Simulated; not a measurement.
# Ge4P2S4, PBE: a self-consistent calculation at fixed positions

Program: an electronic-structure code (development build), plane waves with its own PAW datasets. The cell is a known structure type with other elements put in, then strained and with its atoms displaced. It was generated, and needn't be a real material.

## Input

Lengths are in Å, energies in eV and positions fractional. Keys for the starting density, mixing and convergence are left out.

```yaml
crystal:
  lattice:
    - [-0.025717, 3.759542, -0.017894]
    - [4.987573, -1.914686, -0.066108]
    - [0.101236, 1.931137, -10.407205]
  atoms:
    - { symbol: Ge, position: [0.987087, 0.723495, 0.822273] }
    - { symbol: Ge, position: [0.058275, 0.266893, 0.169233] }
    - { symbol: Ge, position: [0.811071, 0.208371, 0.606744] }
    - { symbol: Ge, position: [0.184358, 0.758821, 0.394909] }
    - { symbol: P, position: [0.37038, 0.776463, 0.98566] }
    - { symbol: P, position: [0.556698, 0.203772, 0.030657] }
    - { symbol: S, position: [0.237737, 0.222801, 0.758713] }
    - { symbol: S, position: [0.746201, 0.809513, 0.239387] }
    - { symbol: S, position: [0.611896, 0.795812, 0.582877] }
    - { symbol: S, position: [0.421386, 0.216664, 0.396208] }
kpoints:
  mp_grid: { grid: [5, 4, 2], shift: [0.5, 0.0, 0.5] }
magnetization:
  spin_polarized: false
scf:
  occupations: { method: fermi_dirac }
  lower_state_search: "off"
hamiltonian:
  pseudopotentials: { kind: paw }
  xc: pbe
basis:
  ecutwfc: 420
```

## Result

- Free energy: -22298.0572 eV per cell, -2229.8057 eV per atom (its zero depends on the PAW datasets)
- Energy extrapolated to zero smearing: -22297.9585 eV per cell
- Valence electrons: 90
- k-points at the start of the run: 20
- Spin: not polarised

Electrons near each atom are the smooth valence density's integral over a sphere (radii in Å: Ge 1.40, P 1.39, S 1.32). The spheres may overlap, only waves up to 11 Å⁻¹ are summed, and the values aren't ionic charges.

| Atom | Electrons |
|---|---|
| Ge 1 | 12.64 |
| Ge 2 | 12.88 |
| Ge 3 | 13.06 |
| Ge 4 | 12.86 |
| P 5 | 4.46 |
| P 6 | 4.58 |
| S 7 | 5.26 |
| S 8 | 5.32 |
| S 9 | 5.44 |
| S 10 | 5.23 |

Long-wave Fourier components of the smooth valence density, as its integral over the cell times exp(-iG·r), in electrons:

| h k l | d, Å | Re | Im |
|---|---|---|---|
| 0 0 1 | 10.395 | -8.29 | -0.65 |
| 0 0 2 | 5.197 | -6.78 | -1.12 |
| 0 1 0 | 4.973 | 6.52 | 0.08 |
| 0 1 1 | 4.533 | -8.11 | -1.07 |
| 0 1 -1 | 4.441 | -0.78 | -0.94 |
| 0 1 2 | 3.641 | -29.3 | -2.39 |
| 0 1 -2 | 3.547 | 33.8 | 3.45 |
| 1 -1 1 | 3.483 | 19.0 | -3.57 |
| 1 -1 0 | 3.483 | -10.6 | 1.51 |
| 0 0 3 | 3.465 | -7.78 | -2.16 |
| 1 0 1 | 3.462 | -7.37 | -1.14 |
| 1 0 0 | 3.441 | 19.1 | -2.97 |
| 1 0 2 | 3.148 | 4.15 | 1.11 |
| 1 -1 2 | 3.148 | 18.1 | -3.13 |

This state isn't known to be the ground state.
